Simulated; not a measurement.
# ZrN4H12, PBE: a self-consistent calculation at fixed positions

Program: an electronic-structure code (development build), plane waves with its own PAW datasets. The system is an isolated atom, molecule or cluster in a periodic box.

## Input

Lengths are in Å, energies in eV and positions fractional. Keys for the starting density, mixing and convergence are left out.

```yaml
crystal:
  lattice:
    - [13.709126, 0.0, 0.0]
    - [0.0, 13.821901, 0.0]
    - [0.0, 0.0, 13.357923]
  atoms:
    - { symbol: Zr, position: [0.501727221, 0.489593729, 0.498920988] }
    - { symbol: "N", position: [0.624117532, 0.439027753, 0.384658294] }
    - { symbol: H, position: [0.686803708, 0.477958016, 0.399991632] }
    - { symbol: H, position: [0.629514259, 0.36901458, 0.400353871] }
    - { symbol: H, position: [0.606210135, 0.439363902, 0.321430765] }
    - { symbol: "N", position: [0.456390973, 0.359511133, 0.592733836] }
    - { symbol: H, position: [0.508743513, 0.329026568, 0.639643968] }
    - { symbol: H, position: [0.410052823, 0.382677553, 0.651405493] }
    - { symbol: H, position: [0.42738233, 0.310640864, 0.558555831] }
    - { symbol: "N", position: [0.370282621, 0.561114714, 0.414502309] }
    - { symbol: H, position: [0.397289205, 0.610623802, 0.363630428] }
    - { symbol: H, position: [0.342276215, 0.505244662, 0.371736452] }
    - { symbol: H, position: [0.313196292, 0.583145189, 0.457114287] }
    - { symbol: "N", position: [0.562749705, 0.620497422, 0.604175446] }
    - { symbol: H, position: [0.639380834, 0.636921587, 0.591292691] }
    - { symbol: H, position: [0.541525597, 0.689359136, 0.589998191] }
    - { symbol: H, position: [0.574325375, 0.597373026, 0.678569235] }
kpoints:
  mp_grid: { grid: [1, 1, 1], shift: [0.0, 0.0, 0.0] }
magnetization:
  spin_polarized: false
scf:
  occupations: { method: fermi_dirac }
  lower_state_search: "off"
hamiltonian:
  pseudopotentials: { kind: paw }
  xc: pbe
basis:
  ecutwfc: 420
```

## Result

- Free energy: -5908.7941 eV per cell, -347.5761 eV per atom (its zero depends on the PAW datasets)
- Energy extrapolated to zero smearing: -5908.6327 eV per cell
- Valence electrons: 44
- k-points at the start of the run: 1
- Spin: not polarised

Electrons near each atom are the smooth valence density's integral over a sphere (radii in Å: Zr 1.40, N 1.02, H 0.66). The spheres may overlap, only waves up to 11 Å⁻¹ are summed, and the values aren't ionic charges.

| Atom | Electrons |
|---|---|
| Zr 1 | 10.06 |
| N 2 | 5.64 |
| H 3 | 0.91 |
| H 4 | 1.00 |
| H 5 | 1.26 |
| N 6 | 5.56 |
| H 7 | 0.91 |
| H 8 | 0.88 |
| H 9 | 1.19 |
| N 10 | 5.46 |
| H 11 | 0.92 |
| H 12 | 0.92 |
| H 13 | 0.96 |
| N 14 | 5.37 |
| H 15 | 0.84 |
| H 16 | 0.96 |
| H 17 | 0.88 |

Long-wave Fourier components of the smooth valence density, as its integral over the cell times exp(-iG·r), in electrons:

| h k l | d, Å | Re | Im |
|---|---|---|---|
| 0 1 0 | 13.822 | -35.6 | -1.48 |
| 1 0 0 | 13.709 | -36.1 | 1.00 |
| 0 0 1 | 13.358 | -35.6 | -0.06 |
| 1 1 0 | 9.733 | 29.3 | 0.96 |
| 1 -1 0 | 9.733 | 28.8 | -2.58 |
| 0 1 1 | 9.605 | 28.8 | 3.46 |
| 0 1 -1 | 9.605 | 29.5 | -1.23 |
| 1 0 1 | 9.567 | 29.3 | -2.24 |
| 1 0 -1 | 9.567 | 29.7 | 1.97 |
| 1 1 1 | 7.867 | -24.1 | -6.14 |
| 1 1 -1 | 7.867 | -24.4 | 3.40 |
| 1 -1 1 | 7.867 | -23.9 | 5.93 |
| 1 -1 -1 | 7.867 | -23.9 | -2.86 |
| 0 2 0 | 6.911 | 17.7 | 1.27 |

This state isn't known to be the ground state.
